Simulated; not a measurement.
# N2H7F2, PBEsol: a self-consistent calculation at fixed positions

Program: an electronic-structure code (development build), plane waves with its own PAW datasets. The cell is a crystal's, with a point defect. It was generated, and needn't be a real material.

## Input

Lengths are in Å, energies in eV and positions fractional. Keys for the starting density, mixing and convergence are left out.

```yaml
crystal:
  lattice:
    - [4.461856, -0.007538, 0.039459]
    - [-2.237457, 3.941374, 0.084677]
    - [0.063672, 0.194535, 7.087823]
  atoms:
    - { symbol: "N", position: [0.335236, 0.692229, 0.394036] }
    - { symbol: "N", position: [0.670593, 0.325772, 0.877306] }
    - { symbol: H, position: [0.318319, 0.660526, 0.229983] }
    - { symbol: H, position: [0.447086, 0.542084, 0.432513] }
    - { symbol: H, position: [0.911299, 0.476866, 0.936541] }
    - { symbol: H, position: [0.442576, 0.903801, 0.416378] }
    - { symbol: H, position: [0.529439, 0.454515, 0.908207] }
    - { symbol: H, position: [0.085711, 0.528388, 0.430796] }
    - { symbol: H, position: [0.538229, 0.075308, 0.927732] }
    - { symbol: F, position: [0.343712, 0.663314, 0.005394] }
    - { symbol: F, position: [0.63647, 0.319022, 0.512753] }
kpoints:
  mp_grid: { grid: [5, 5, 3], shift: [0.5, 0.5, 0.0] }
magnetization:
  spin_polarized: false
scf:
  occupations: { method: fermi_dirac, width: 0.023 }
  lower_state_search: "off"
hamiltonian:
  pseudopotentials: { kind: paw }
  xc: pbesol
total_charge: -1
basis:
  ecutwfc: 420
```

## Result

- Free energy: -2469.7947 eV per cell, -224.5268 eV per atom (its zero depends on the PAW datasets)
- Energy extrapolated to zero smearing: -2469.7947 eV per cell
- Valence electrons: 32
- k-points at the start of the run: 38
- Spin: not polarised

Electrons near each atom are the smooth valence density's integral over a sphere (radii in Å: N 1.02, H 0.66, F 0.96). The spheres may overlap, only waves up to 11 Å⁻¹ are summed, and the values aren't ionic charges.

| Atom | Electrons |
|---|---|
| N 1 | 5.76 |
| N 2 | 5.41 |
| H 3 | 0.72 |
| H 4 | 0.88 |
| H 5 | 0.91 |
| H 6 | 1.31 |
| H 7 | 0.87 |
| H 8 | 0.96 |
| H 9 | 0.94 |
| F 10 | 6.70 |
| F 11 | 6.67 |

Long-wave Fourier components of the smooth valence density, as its integral over the cell times exp(-iG·r), in electrons:

| h k l | d, Å | Re | Im |
|---|---|---|---|
| 0 0 1 | 7.079 | -0.08 | 0.12 |
| 0 1 0 | 3.933 | -11.1 | 0.27 |
| 1 -1 0 | 3.888 | -11.9 | 0.12 |
| 1 0 0 | 3.874 | -13.3 | -0.89 |
| 0 0 2 | 3.540 | 14.5 | 9.09 |
| 0 1 1 | 3.520 | 5.65 | 3.86 |
| 1 0 1 | 3.460 | -5.39 | -3.29 |
| 1 -1 -1 | 3.424 | -5.65 | 4.61 |
| 1 -1 1 | 3.392 | 5.96 | 5.20 |
| 0 1 -1 | 3.362 | -6.99 | 4.33 |
| 1 0 -1 | 3.340 | 6.73 | -3.14 |
| 0 1 2 | 2.705 | -6.08 | -2.80 |
| 1 0 2 | 2.670 | -6.66 | -3.91 |
| 1 -1 -2 | 2.632 | -4.99 | 4.04 |

This state isn't known to be the ground state.
